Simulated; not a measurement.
# NiO, PBE +U with spin-orbit coupling: a self-consistent calculation at fixed positions

Program: an electronic-structure code (development build), plane waves with its own PAW datasets. The cell is a known structure type with other elements put in, at an estimated volume. It was generated, and needn't be a real material.

## Input

Lengths are in Å, energies in eV and positions fractional. Keys for the starting density, mixing and convergence are left out.

```yaml
crystal:
  lattice:
    - [0.0, 1.946795, 1.946795]
    - [1.946795, 0.0, 1.946795]
    - [1.946795, 1.946795, 0.0]
  atoms:
    - { symbol: Ni, position: [0.0, 0.0, 0.0], spin: 2, spin_axis: [0.70711, 0.70711, 0.0] }
    - { symbol: O, position: [0.5, 0.5, 0.5] }
kpoints:
  mp_grid: { grid: [8, 8, 8], shift: [0.0, 0.0, 0.0] }
magnetization:
  noncollinear: true
  spin_orbit: true
scf:
  occupations: { method: fermi_dirac }
hamiltonian:
  pseudopotentials: { kind: paw_fr }
  xc: pbe
  hubbard:
    projectors: all-electron-ortho-atomic
    sites: [{ species: Ni, l: d, u_eff: 4.38 }]
basis:
  ecutwfc: 420
```

## Result

- Free energy: -6404.2809 eV per cell, -3202.1405 eV per atom (its zero depends on the PAW datasets)
- Energy extrapolated to zero smearing: -6404.2804 eV per cell
- Valence electrons: 24
- k-points at the start of the run: 95
- Spin: spinor wavefunctions
- Total spin moment of the cell: about (1.4, 1.4, 0.0) μB

Electrons near each atom are the smooth valence density's integral over a sphere (radii in Å: Ni 1.38, O 0.95). The spheres may overlap, only waves up to 11 Å⁻¹ are summed, and the values aren't ionic charges. The spin moments are the program's own, under a smooth weight round each atom that overlaps its neighbours', so an atom can show some of a neighbour's spin and they needn't add up to the total.

| Atom | Electrons | Spin moment (x, y, z), μB |
|---|---|---|
| Ni 1 | 18.72 | 1.22, 1.22, 0.00 |
| O 2 | 5.94 | 0.49, 0.49, 0.00 |

Eigenvalues of the Hubbard occupation matrices (spin and orbital together):

- Ni 1 3d: 0.18 0.18 0.99 0.99 0.99 1.00 1.00 1.00 1.00 1.00

Long-wave Fourier components of the smooth valence density, as its integral over the cell times exp(-iG·r), in electrons:

| h k l | d, Å | Re | Im |
|---|---|---|---|
| 0 1 0 | 2.248 | 7.93 | 0.00 |
| 1 0 0 | 2.248 | 7.93 | 0.00 |
| 0 0 1 | 2.248 | 7.93 | 0.00 |
| 1 1 1 | 2.248 | 7.93 | 0.00 |
| 1 1 0 | 1.947 | 13.2 | 0.00 |
| 0 1 1 | 1.947 | 13.2 | 0.00 |
| 1 0 1 | 1.947 | 13.2 | 0.00 |
| 0 1 -1 | 1.377 | 8.52 | 0.00 |
| 1 0 -1 | 1.377 | 8.52 | 0.00 |
| 1 2 1 | 1.377 | 8.52 | 0.00 |
| 1 -1 0 | 1.377 | 8.52 | 0.00 |
| 2 1 1 | 1.377 | 8.52 | 0.00 |
| 1 1 2 | 1.377 | 8.52 | 0.00 |
| 0 2 1 | 1.174 | 4.49 | 0.00 |

This state isn't known to be the ground state.
